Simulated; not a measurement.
# PdI2, a composed functional: a self-consistent calculation at fixed positions

Program: an electronic-structure code (development build), plane waves with its own PAW datasets. The cell is a known structure type with other elements put in, at an estimated volume. It was generated, and needn't be a real material.

## Input

Lengths are in Å, energies in eV and positions fractional. Keys for the starting density, mixing and convergence are left out.

```yaml
crystal:
  lattice:
    - [4.38839685, 0.0, 0.0]
    - [-2.19419792, 3.80046489, 0.0]
    - [-2.19419792, 1.26681892, 6.72078582]
  atoms:
    - { symbol: Pd, position: [0.0, 0.0, 0.0] }
    - { symbol: I, position: [0.245, 0.755, 0.735] }
    - { symbol: I, position: [0.755, 0.245, 0.265] }
kpoints:
  mp_grid: { grid: [5, 5, 3], shift: [0.0, 0.0, 0.0] }
magnetization:
  spin_polarized: false
scf:
  occupations: { method: fermi_dirac }
  lower_state_search: "off"
hamiltonian:
  pseudopotentials: { kind: paw }
  xc: { exchange: { slater: 0.67, rpw86: 0.33 }, correlation: lyp }
basis:
  ecutwfc: 420
```

## Result

- Free energy: -21623.8791 eV per cell, -7207.9597 eV per atom (its zero depends on the PAW datasets)
- Energy extrapolated to zero smearing: -21623.7976 eV per cell
- Valence electrons: 52
- k-points at the start of the run: 24
- Spin: not polarised

Electrons near each atom are the smooth valence density's integral over a sphere (radii in Å: Pd 1.40, I 1.40). The spheres may overlap, only waves up to 11 Å⁻¹ are summed, and the values aren't ionic charges.

| Atom | Electrons |
|---|---|
| Pd 1 | 16.81 |
| I 2 | 14.90 |
| I 3 | 14.90 |

Long-wave Fourier components of the smooth valence density, as the integral over the cell of the density times exp(-iG·r), in electrons:

| h k l | d, Å | Re | Im |
|---|---|---|---|
| 0 0 1 | 6.721 | 13.5 | 0.00 |
| 0 1 0 | 3.735 | 14.1 | 0.00 |
| 1 0 0 | 3.735 | 14.1 | 0.00 |
| 1 -1 -1 | 3.735 | 14.1 | 0.00 |
| 0 1 1 | 3.556 | -9.84 | 0.00 |
| 1 -1 0 | 3.556 | -9.84 | 0.00 |
| 1 0 -1 | 3.556 | -9.84 | 0.00 |
| 0 0 2 | 3.360 | -9.05 | 0.00 |
| 0 1 -1 | 3.035 | 31.8 | 0.00 |
| 1 0 1 | 3.035 | 31.8 | 0.00 |
| 1 -1 -2 | 3.035 | 31.8 | 0.00 |
| 0 1 2 | 2.766 | 13.7 | 0.00 |
| 1 -1 1 | 2.766 | 13.7 | 0.00 |
| 1 0 -2 | 2.766 | 13.7 | 0.00 |

This state isn't known to be the ground state.
